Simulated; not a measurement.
# Ba2As2Pt2, HSE06: a self-consistent calculation at fixed positions

Program: an electronic-structure code (development build), plane waves with its own PAW datasets. The cell is a known structure type with other elements put in, then strained and with its atoms displaced. It was generated, and needn't be a real material.

## Input

Lengths are in Å, energies in eV and positions fractional. Keys for the starting density, mixing and convergence are left out.

```yaml
crystal:
  lattice:
    - [2.259325, 3.894967, 0.009651]
    - [-2.329954, 3.935744, -0.117255]
    - [0.249181, -0.121984, 8.743886]
  atoms:
    - { symbol: Ba, position: [0.952505, 0.062401, 0.003679] }
    - { symbol: Ba, position: [0.988777, 0.960706, 0.485753] }
    - { symbol: As, position: [0.354123, 0.347964, 0.234044] }
    - { symbol: As, position: [0.636246, 0.719969, 0.746196] }
    - { symbol: Pt, position: [0.441711, 0.266917, 0.742064] }
    - { symbol: Pt, position: [0.628717, 0.680422, 0.246349] }
kpoints:
  mp_grid: { grid: [3, 3, 1], shift: [0, 0, 0] }
magnetization:
  spin_polarized: false
scf:
  occupations: { method: fermi_dirac }
hamiltonian:
  pseudopotentials: { kind: paw }
  xc: hse06
basis:
  ecutwfc: 420
```

## Result

The hybrid ran on the mesh above. Its free energy and density were then corrected to a 5×5×2 mesh, by adding the change that a PBE run showed between the two meshes.

- Free energy: -46678.5137 eV per cell, -7779.7523 eV per atom (its zero depends on the PAW datasets)
- Valence electrons: 86
- k-points at the start of the run: 5
- Spin: not polarised

Electrons near each atom are the smooth valence density's integral over a sphere (radii in Å: Ba 1.40, As 1.40, Pt 1.40). The spheres may overlap, only waves up to 11 Å⁻¹ are summed, and the values aren't ionic charges.

| Atom | Electrons |
|---|---|
| Ba 1 | 7.41 |
| Ba 2 | 7.40 |
| As 3 | 14.18 |
| As 4 | 14.30 |
| Pt 5 | 17.15 |
| Pt 6 | 17.05 |

Long-wave Fourier components of the smooth valence density, as its integral over the cell times exp(-iG·r), in electrons:

| h k l | d, Å | Re | Im |
|---|---|---|---|
| 0 0 1 | 8.731 | 0.67 | -0.94 |
| 0 0 2 | 4.366 | -40.9 | -4.31 |
| 0 1 0 | 3.984 | -6.27 | -0.04 |
| 1 0 0 | 3.927 | -26.5 | 6.27 |
| 1 1 0 | 3.914 | -9.06 | 3.58 |
| 0 1 -1 | 3.713 | -5.01 | -11.4 |
| 1 0 1 | 3.628 | -3.94 | -3.75 |
| 1 1 -1 | 3.608 | 4.52 | 1.34 |
| 0 1 1 | 3.543 | 3.05 | 4.77 |
| 1 0 -1 | 3.536 | 3.36 | 4.36 |
| 1 1 1 | 3.536 | -4.20 | -4.15 |
| 0 1 -2 | 3.038 | 22.0 | -3.39 |
| 1 0 2 | 2.970 | 35.1 | 0.78 |
| 1 1 -2 | 2.954 | 20.2 | -2.84 |

This state isn't known to be the ground state.
